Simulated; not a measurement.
# B6Cr2Th, PBE: a self-consistent calculation at fixed positions

Program: an electronic-structure code (development build), plane waves with its own PAW datasets. The cell is disordered. It was generated, and needn't be a real material.

## Input

Lengths are in Å, energies in eV and positions fractional. Keys for the starting density, mixing and convergence are left out.

```yaml
crystal:
  lattice:
    - [4.712571, -0.753822, 0.106802]
    - [-0.316151, 4.89948, 0.057028]
    - [1.077178, 0.058235, 4.269973]
  atoms:
    - { symbol: B, position: [0.259343, 0.058817, 0.936568] }
    - { symbol: B, position: [0.356258, 0.766489, 0.3043] }
    - { symbol: B, position: [0.689159, 0.637495, 0.281484] }
    - { symbol: B, position: [0.104854, 0.962276, 0.53867] }
    - { symbol: Cr, position: [0.521517, 0.205186, 0.303325] }
    - { symbol: Cr, position: [0.675062, 0.907593, 0.867941] }
    - { symbol: Th, position: [0.998182, 0.476641, 0.783036] }
    - { symbol: B, position: [0.820676, 0.982773, 0.366477] }
    - { symbol: B, position: [0.215147, 0.414073, 0.219413] }
kpoints:
  mp_grid: { grid: [4, 4, 4], shift: [0.5, 0.5, 0.0] }
magnetization:
  spin_polarized: false
scf:
  occupations: { method: fermi_dirac }
  lower_state_search: "off"
hamiltonian:
  pseudopotentials: { kind: paw }
  xc: pbe
basis:
  ecutwfc: 420
```

## Result

- Free energy: -20919.5228 eV per cell, -2324.3914 eV per atom (its zero depends on the PAW datasets)
- Energy extrapolated to zero smearing: -20919.4298 eV per cell
- Valence electrons: 58
- k-points at the start of the run: 32
- Spin: not polarised

Electrons near each atom are the smooth valence density's integral over a sphere (radii in Å: B 1.15, Cr 1.40, Th 1.40). The spheres may overlap, only waves up to 11 Å⁻¹ are summed, and the values aren't ionic charges.

| Atom | Electrons |
|---|---|
| B 1 | 2.57 |
| B 2 | 3.25 |
| B 3 | 3.08 |
| B 4 | 3.25 |
| Cr 5 | 14.23 |
| Cr 6 | 13.99 |
| Th 7 | 8.91 |
| B 8 | 3.14 |
| B 9 | 2.97 |

Long-wave Fourier components of the smooth valence density, as the integral over the cell of the density times exp(-iG·r), in electrons:

| h k l | d, Å | Re | Im |
|---|---|---|---|
| 0 1 0 | 4.777 | 8.96 | -3.25 |
| 1 0 0 | 4.483 | -8.78 | 8.69 |
| 0 0 1 | 4.241 | 3.08 | -2.05 |
| 1 -1 0 | 3.727 | -5.44 | 2.15 |
| 1 0 1 | 3.604 | -4.99 | 16.8 |
| 0 1 1 | 3.288 | -7.87 | 5.90 |
| 1 -1 1 | 3.069 | -12.2 | 8.33 |
| 0 1 -1 | 3.066 | 12.5 | 3.32 |
| 1 1 0 | 2.947 | -12.6 | 11.7 |
| 1 0 -1 | 2.735 | 3.95 | -5.26 |
| 1 1 1 | 2.717 | -1.71 | -7.63 |
| 1 -1 -1 | 2.591 | 12.0 | 6.98 |
| 0 2 0 | 2.388 | 0.26 | 3.75 |
| 1 -2 0 | 2.345 | 13.0 | -0.44 |

This state isn't known to be the ground state. Spin polarisation was switched off, and a magnetic state may lie much lower.
